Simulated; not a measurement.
# BaLa2NiO5, r2SCAN: a self-consistent calculation at fixed positions

Program: an electronic-structure code (development build), plane waves with its own PAW datasets. The cell is a known structure type with other elements put in, at an estimated volume. It was generated, and needn't be a real material.

## Input

Lengths are in Å, energies in eV and positions fractional. Keys for the starting density, mixing and convergence are left out.

```yaml
crystal:
  lattice:
    - [0.0, 5.93027203, 0.0]
    - [3.82788438, 0.0, 0.0]
    - [1.91394219, 2.96513601, -5.82280282]
  atoms:
    - { symbol: Ba, position: [0.0, 0.0, 0.0] }
    - { symbol: La, position: [0.7023, 0.2023, 0.5954] }
    - { symbol: La, position: [0.2977, 0.7977, 0.4046] }
    - { symbol: Ni, position: [0.5, 0.5, 0.0] }
    - { symbol: O, position: [0.112, 0.356, 0.288] }
    - { symbol: O, position: [0.6, 0.356, 0.288] }
    - { symbol: O, position: [0.888, 0.644, 0.712] }
    - { symbol: O, position: [0.4, 0.644, 0.712] }
    - { symbol: O, position: [0.5, 0.0, 0.0] }
kpoints:
  mp_grid: { grid: [4, 5, 3], shift: [0.0, 0.5, 0.5] }
magnetization:
  spin_polarized: false
scf:
  occupations: { method: fermi_dirac }
  lower_state_search: "off"
hamiltonian:
  pseudopotentials: { kind: paw }
  xc: r2scan
basis:
  ecutwfc: 500
```

## Result

- Free energy: -27194.2280 eV per cell, -3021.5809 eV per atom (its zero depends on the PAW datasets)
- Energy extrapolated to zero smearing: -27194.1580 eV per cell
- Valence electrons: 80
- k-points at the start of the run: 31
- Spin: not polarised

Electrons near each atom are the smooth valence density's integral over a sphere (radii in Å: Ba 1.40, La 1.40, Ni 1.38, O 0.95). The spheres may overlap, only waves up to 11 Å⁻¹ are summed, and the values aren't ionic charges.

| Atom | Electrons |
|---|---|
| Ba 1 | 7.35 |
| La 2 | 8.39 |
| La 3 | 8.39 |
| Ni 4 | 17.90 |
| O 5 | 5.69 |
| O 6 | 5.69 |
| O 7 | 5.69 |
| O 8 | 5.69 |
| O 9 | 5.80 |

Long-wave Fourier components of the smooth valence density, as its integral over the cell times exp(-iG·r), in electrons:

| h k l | d, Å | Re | Im |
|---|---|---|---|
| 0 0 1 | 5.823 | 10.6 | 0.00 |
| 1 0 1 | 5.285 | -20.1 | 0.00 |
| 1 0 0 | 5.285 | -20.1 | 0.00 |
| 0 1 0 | 3.636 | -14.4 | 0.00 |
| 0 1 1 | 3.636 | -14.4 | 0.00 |
| 1 0 2 | 3.248 | -6.91 | 0.00 |
| 1 0 -1 | 3.248 | -6.91 | 0.00 |
| 1 1 1 | 3.216 | 4.51 | 0.00 |
| 1 -1 0 | 3.216 | 4.51 | 0.00 |
| 2 0 1 | 2.965 | 11.1 | 0.00 |
| 0 0 2 | 2.911 | 7.94 | 0.00 |
| 1 1 0 | 2.815 | 17.7 | 0.00 |
| 1 1 2 | 2.815 | 17.7 | 0.00 |
| 1 -1 1 | 2.815 | 17.7 | 0.00 |

This state isn't known to be the ground state.
